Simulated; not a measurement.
# Mg3Y3Ag3, r2SCAN: a self-consistent calculation at fixed positions

Program: an electronic-structure code (development build), plane waves with its own PAW datasets. The cell is a crystal's, with a point defect. It was generated, and needn't be a real material.

## Input

Lengths are in Å, energies in eV and positions fractional. Keys for the starting density, mixing and convergence are left out.

```yaml
crystal:
  lattice:
    - [3.807976, 6.678319, -0.075857]
    - [-3.867332, 6.712588, -0.013737]
    - [-0.033553, -0.02794, 4.105048]
  atoms:
    - { symbol: Mg, position: [0.599792, 0.418517, 0.483485] }
    - { symbol: "Y", position: [0.412064, 0.992217, 0.514249] }
    - { symbol: "Y", position: [0.997738, 0.588092, 0.489519] }
    - { symbol: Ag, position: [0.324232, 0.34793, 0.007881] }
    - { symbol: Ag, position: [0.653246, 0.676453, 0.984311] }
    - { symbol: Ag, position: [0.005528, 0.009783, 0.502053] }
    - { symbol: "Y", position: [0.263013, 0.733653, 0.003828] }
    - { symbol: Mg, position: [0.750715, 0.996587, 0.992544] }
    - { symbol: Mg, position: [0.00665, 0.245494, 0.009885] }
kpoints:
  mp_grid: { grid: [3, 3, 5], shift: [0.5, 0.0, 0.5] }
magnetization:
  spin_polarized: false
scf:
  occupations: { method: gaussian, width: 0.0154 }
  lower_state_search: "off"
hamiltonian:
  pseudopotentials: { kind: paw }
  xc: r2scan
basis:
  ecutwfc: 500
```

## Result

- Free energy: -40171.5581 eV per cell, -4463.5065 eV per atom (its zero depends on the PAW datasets)
- Energy extrapolated to zero smearing: -40171.5579 eV per cell
- Valence electrons: 120
- k-points at the start of the run: 23
- Spin: not polarised

Electrons near each atom are the smooth valence density's integral over a sphere (radii in Å: Mg 1.40, Y 1.40, Ag 1.40). The spheres may overlap, only waves up to 11 Å⁻¹ are summed, and the values aren't ionic charges.

| Atom | Electrons |
|---|---|
| Mg 1 | 8.80 |
| Y 2 | 8.79 |
| Y 3 | 8.77 |
| Ag 4 | 18.18 |
| Ag 5 | 18.23 |
| Ag 6 | 18.25 |
| Y 7 | 8.97 |
| Mg 8 | 8.92 |
| Mg 9 | 8.97 |

Long-wave Fourier components of the smooth valence density, as the integral over the cell of the density times exp(-iG·r), in electrons:

| h k l | d, Å | Re | Im |
|---|---|---|---|
| 1 1 0 | 6.695 | 3.37 | -2.91 |
| 0 1 0 | 6.684 | 1.42 | 1.33 |
| 1 0 0 | 6.632 | 2.01 | -1.61 |
| 0 0 1 | 4.104 | 16.2 | -0.02 |
| 1 2 0 | 3.873 | 25.4 | -3.36 |
| 2 1 0 | 3.843 | 26.3 | 0.05 |
| 1 -1 0 | 3.837 | 29.8 | 7.74 |
| 1 0 -1 | 3.523 | -14.4 | 0.27 |
| 1 1 -1 | 3.521 | -20.1 | 3.98 |
| 0 1 1 | 3.509 | -17.7 | 2.67 |
| 0 1 -1 | 3.486 | -13.0 | -1.13 |
| 1 1 1 | 3.478 | -17.2 | 1.57 |
| 1 0 1 | 3.458 | -17.2 | -1.65 |
| 2 2 0 | 3.347 | 1.40 | -3.65 |

This state isn't known to be the ground state.
